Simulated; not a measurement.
# Mg4Ni4Sn4, r2SCAN: a self-consistent calculation at fixed positions

Program: an electronic-structure code (development build), plane waves with its own PAW datasets. The cell is a known structure type with other elements put in, at an estimated volume. It was generated, and needn't be a real material.

## Input

Lengths are in Å, energies in eV and positions fractional. Keys for the starting density, mixing and convergence are left out.

```yaml
crystal:
  lattice:
    - [7.199623, 0.0, 0.0]
    - [0.0, 4.268479, 0.0]
    - [0.0, 0.0, 8.005688]
  atoms:
    - { symbol: Mg, position: [0.648, 0.25, 0.061] }
    - { symbol: Mg, position: [0.852, 0.75, 0.561] }
    - { symbol: Mg, position: [0.148, 0.25, 0.439] }
    - { symbol: Mg, position: [0.352, 0.75, 0.939] }
    - { symbol: Ni, position: [0.518, 0.25, 0.683] }
    - { symbol: Ni, position: [0.982, 0.75, 0.183] }
    - { symbol: Ni, position: [0.018, 0.25, 0.817] }
    - { symbol: Ni, position: [0.482, 0.75, 0.317] }
    - { symbol: Sn, position: [0.268, 0.25, 0.114] }
    - { symbol: Sn, position: [0.232, 0.75, 0.614] }
    - { symbol: Sn, position: [0.768, 0.25, 0.386] }
    - { symbol: Sn, position: [0.732, 0.75, 0.886] }
kpoints:
  mp_grid: { grid: [3, 4, 3], shift: [0.0, 0.5, 0.0] }
magnetization:
  spin_polarized: false
scf:
  occupations: { method: fermi_dirac }
  lower_state_search: "off"
hamiltonian:
  pseudopotentials: { kind: paw }
  xc: r2scan
basis:
  ecutwfc: 500
```

## Result

- Free energy: -55235.2935 eV per cell, -4602.9411 eV per atom (its zero depends on the PAW datasets)
- Energy extrapolated to zero smearing: -55235.1489 eV per cell
- Valence electrons: 168
- k-points at the start of the run: 8
- Spin: not polarised

Electrons near each atom are the smooth valence density's integral over a sphere (radii in Å: Mg 1.40, Ni 1.38, Sn 1.40). The spheres may overlap, only waves up to 11 Å⁻¹ are summed, and the values aren't ionic charges.

| Atom | Electrons |
|---|---|
| Mg 1 | 9.11 |
| Mg 2 | 9.11 |
| Mg 3 | 9.11 |
| Mg 4 | 9.11 |
| Ni 5 | 17.12 |
| Ni 6 | 17.12 |
| Ni 7 | 17.12 |
| Ni 8 | 17.12 |
| Sn 9 | 12.39 |
| Sn 10 | 12.39 |
| Sn 11 | 12.39 |
| Sn 12 | 12.39 |

Long-wave Fourier components of the smooth valence density, as its integral over the cell times exp(-iG·r), in electrons:

| h k l | d, Å | Re | Im |
|---|---|---|---|
| 1 0 1 | 5.353 | 3.40 | 0.00 |
| 1 0 -1 | 5.353 | 3.40 | 0.00 |
| 0 0 2 | 4.003 | -12.2 | 0.00 |
| 0 1 1 | 3.767 | 17.5 | 0.00 |
| 0 1 -1 | 3.767 | -17.5 | 0.00 |
| 2 0 0 | 3.600 | 12.1 | 0.00 |
| 1 0 2 | 3.498 | -14.6 | 0.00 |
| 1 0 -2 | 3.498 | 14.6 | 0.00 |
| 1 1 1 | 3.337 | -7.37 | 0.00 |
| 1 1 -1 | 3.337 | -7.37 | 0.00 |
| 1 -1 1 | 3.337 | 7.37 | 0.00 |
| 1 -1 -1 | 3.337 | 7.37 | 0.00 |
| 2 0 1 | 3.283 | 6.25 | 0.00 |
| 2 0 -1 | 3.283 | -6.25 | 0.00 |

This state isn't known to be the ground state.
